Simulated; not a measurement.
# Pb2CoTeO6, PBEsol: a self-consistent calculation at fixed positions

Program: an electronic-structure code (development build), plane waves with its own PAW datasets. The cell matches entry 2002812 of the Crystallography Open Database, at 0.975 times its volume per atom.

## Input

Lengths are in Å, energies in eV and positions fractional. Keys for the starting density, mixing and convergence are left out.

```yaml
crystal:
  lattice:
    - [-2.806871, 2.806871, 3.968323]
    - [2.806871, -2.806871, 3.968323]
    - [2.806871, 2.806871, -3.968323]
  atoms:
    - { symbol: Pb, position: [0.25, 0.75, 0.5] }
    - { symbol: Pb, position: [0.75, 0.25, 0.5] }
    - { symbol: Co, position: [0.0, 0.0, 0.0] }
    - { symbol: Te, position: [0.5, 0.5, 0.0] }
    - { symbol: O, position: [0.26145, 0.26145, 0.5229] }
    - { symbol: O, position: [0.26145, 0.73855, 0.0] }
    - { symbol: O, position: [0.73855, 0.73855, 0.4771] }
    - { symbol: O, position: [0.73855, 0.26145, 0.0] }
    - { symbol: O, position: [0.2596, 0.2596, 0.0] }
    - { symbol: O, position: [0.7404, 0.7404, 0.0] }
kpoints:
  mp_grid: { grid: [4, 4, 5], shift: [0.0, 0.0, 0.0] }
magnetization:
  spin_polarized: false
scf:
  occupations: { method: fermi_dirac, width: 0.0126 }
  lower_state_search: "off"
hamiltonian:
  pseudopotentials: { kind: paw }
  xc: pbesol
basis:
  ecutwfc: 420
```

## Result

- Free energy: -38863.2379 eV per cell, -3886.3238 eV per atom (its zero depends on the PAW datasets)
- Energy extrapolated to zero smearing: -38863.2365 eV per cell
- Valence electrons: 97
- k-points at the start of the run: 27
- Spin: not polarised

Electrons near each atom are the smooth valence density's integral over a sphere (radii in Å: Pb 1.40, Co 1.39, Te 1.40, O 0.95). The spheres may overlap, only waves up to 11 Å⁻¹ are summed, and the values aren't ionic charges.

| Atom | Electrons |
|---|---|
| Pb 1 | 11.76 |
| Pb 2 | 11.76 |
| Co 3 | 16.63 |
| Te 4 | 15.67 |
| O 5 | 5.72 |
| O 6 | 5.72 |
| O 7 | 5.72 |
| O 8 | 5.72 |
| O 9 | 5.71 |
| O 10 | 5.71 |

Long-wave Fourier components of the smooth valence density, as its integral over the cell times exp(-iG·r), in electrons:

| h k l | d, Å | Re | Im |
|---|---|---|---|
| 0 1 0 | 4.583 | 0.38 | 0.00 |
| 0 1 -1 | 4.583 | 0.38 | 0.00 |
| 1 0 0 | 4.583 | 0.38 | 0.00 |
| 1 0 -1 | 4.583 | 0.38 | 0.00 |
| 0 0 1 | 3.970 | 16.7 | 0.00 |
| 1 -1 0 | 3.970 | 16.7 | 0.00 |
| 1 1 -1 | 3.968 | 16.7 | 0.00 |
| 1 -1 1 | 2.807 | 26.1 | 0.00 |
| 1 -1 -1 | 2.807 | 26.1 | 0.00 |
| 0 2 -1 | 2.806 | 26.1 | 0.00 |
| 1 1 0 | 2.806 | 26.1 | 0.00 |
| 1 1 -2 | 2.806 | 26.1 | 0.00 |
| 2 0 -1 | 2.806 | 26.1 | 0.00 |
| 2 -1 -1 | 2.394 | 4.17 | 0.00 |

This state isn't known to be the ground state.
